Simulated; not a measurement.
# Cs2Au2Bi2, r2SCAN: a self-consistent calculation at fixed positions

Program: an electronic-structure code (development build), plane waves with its own PAW datasets. The cell is a known structure type with other elements put in, then strained and with its atoms displaced. It was generated, and needn't be a real material.

## Input

Lengths are in Å, energies in eV and positions fractional. Keys for the starting density, mixing and convergence are left out.

```yaml
crystal:
  lattice:
    - [2.443875, 4.252775, -0.123134]
    - [-2.499244, 4.284742, -0.022191]
    - [-0.197956, -0.164542, 9.635305]
  atoms:
    - { symbol: Cs, position: [0.9748, 0.032266, 0.982819] }
    - { symbol: Cs, position: [0.046968, 0.023249, 0.486523] }
    - { symbol: Au, position: [0.345129, 0.364957, 0.248538] }
    - { symbol: Au, position: [0.677418, 0.677783, 0.755774] }
    - { symbol: Bi, position: [0.321683, 0.3409, 0.74564] }
    - { symbol: Bi, position: [0.716572, 0.671442, 0.257721] }
kpoints:
  mp_grid: { grid: [4, 4, 2], shift: [0.0, 0.0, 0.5] }
magnetization:
  spin_polarized: false
scf:
  occupations: { method: gaussian, width: 0.0302 }
  lower_state_search: "off"
hamiltonian:
  pseudopotentials: { kind: paw }
  xc: r2scan
basis:
  ecutwfc: 500
```

## Result

- Free energy: -62521.7037 eV per cell, -10420.2840 eV per atom (its zero depends on the PAW datasets)
- Energy extrapolated to zero smearing: -62521.7024 eV per cell
- Valence electrons: 86
- k-points at the start of the run: 16
- Spin: not polarised

Electrons near each atom are the smooth valence density's integral over a sphere (radii in Å: Cs 1.40, Au 1.40, Bi 1.40). The spheres may overlap, only waves up to 11 Å⁻¹ are summed, and the values aren't ionic charges.

| Atom | Electrons |
|---|---|
| Cs 1 | 6.72 |
| Cs 2 | 6.72 |
| Au 3 | 17.85 |
| Au 4 | 17.85 |
| Bi 5 | 12.91 |
| Bi 6 | 12.91 |

Long-wave Fourier components of the smooth valence density, as its integral over the cell times exp(-iG·r), in electrons:

| h k l | d, Å | Re | Im |
|---|---|---|---|
| 0 0 1 | 9.625 | -0.26 | 0.18 |
| 0 0 2 | 4.812 | -42.9 | 3.47 |
| 0 1 0 | 4.301 | -17.3 | 0.90 |
| 1 1 0 | 4.267 | -17.0 | 2.50 |
| 1 0 0 | 4.249 | -12.0 | 1.22 |
| 1 0 -1 | 3.965 | 5.87 | 2.62 |
| 0 1 1 | 3.954 | -6.04 | 2.51 |
| 1 1 -1 | 3.951 | -9.17 | 4.19 |
| 0 1 -1 | 3.900 | 6.09 | -2.67 |
| 1 1 1 | 3.852 | 10.3 | -1.13 |
| 1 0 1 | 3.814 | -5.75 | 1.67 |
| 1 0 -2 | 3.272 | 27.1 | -3.02 |
| 1 1 -2 | 3.249 | 26.0 | -6.02 |
| 0 1 2 | 3.237 | 27.1 | -2.40 |

This state isn't known to be the ground state.
